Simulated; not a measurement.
# CrS2Li, a composed functional: a self-consistent calculation at fixed positions

Program: an electronic-structure code (development build), plane waves with its own PAW datasets. The cell is a slab in vacuum. It was generated, and needn't be a real material.

## Input

Lengths are in Å, energies in eV and positions fractional. Keys for the starting density, mixing and convergence are left out.

```yaml
crystal:
  lattice:
    - [5.98129, 0.0, 0.0]
    - [-0.04943, 3.40042, 0.0]
    - [0.0, 0.0, 19.03278726]
  atoms:
    - { symbol: Cr, position: [0.997542, 0.262422, 0.50034088] }
    - { symbol: S, position: [0.200703, 0.799386, 0.55340225] }
    - { symbol: S, position: [0.762503, 0.740913, 0.44659775] }
    - { symbol: Li, position: [0.478663, 0.263641, 0.50875166] }
kpoints:
  mp_grid: { grid: [3, 5, 1], shift: [0.0, 0.5, 0.0] }
magnetization:
  spin_polarized: false
scf:
  occupations: { method: fermi_dirac }
  lower_state_search: "off"
hamiltonian:
  pseudopotentials: { kind: paw }
  xc:
    exchange: { pbe: { weight: 1.0, kappa: 1.144, mu: 0.2542 } }
    correlation: lyp
efield:
  axis: 3
  dipole_correction: true
basis:
  ecutwfc: 420
```

## Result

- Free energy: -5425.5499 eV per cell, -1356.3875 eV per atom (its zero depends on the PAW datasets)
- Energy extrapolated to zero smearing: -5425.4403 eV per cell
- Valence electrons: 29
- k-points at the start of the run: 8
- Spin: not polarised

Electrons near each atom are the smooth valence density's integral over a sphere (radii in Å: Cr 1.40, S 1.32, Li 1.40). The spheres may overlap, only waves up to 11 Å⁻¹ are summed, and the values aren't ionic charges.

| Atom | Electrons |
|---|---|
| Cr 1 | 13.22 |
| S 2 | 5.38 |
| S 3 | 5.25 |
| Li 4 | 2.60 |

Long-wave Fourier components of the smooth valence density, as the integral over the cell of the density times exp(-iG·r), in electrons:

| h k l | d, Å | Re | Im |
|---|---|---|---|
| 0 0 1 | 19.033 | -27.8 | 0.18 |
| 0 0 2 | 9.516 | 24.6 | -0.34 |
| 0 0 3 | 6.344 | -20.3 | 0.48 |
| 1 0 0 | 5.981 | 11.8 | 0.09 |
| 1 0 1 | 5.706 | -8.42 | 0.20 |
| 1 0 -1 | 5.706 | -14.7 | -0.34 |
| 1 0 2 | 5.064 | 5.30 | -0.43 |
| 1 0 -2 | 5.064 | 16.5 | 0.50 |
| 0 0 4 | 4.758 | 15.8 | -0.60 |
| 1 0 3 | 4.352 | -3.08 | 0.54 |
| 1 0 -3 | 4.352 | -16.7 | -0.52 |
| 0 0 5 | 3.807 | -12.0 | 0.70 |
| 1 0 4 | 3.724 | 2.01 | -0.52 |
| 1 0 -4 | 3.724 | 15.6 | 0.40 |

This state isn't known to be the ground state. Spin polarisation was switched off, and a magnetic state may lie much lower.
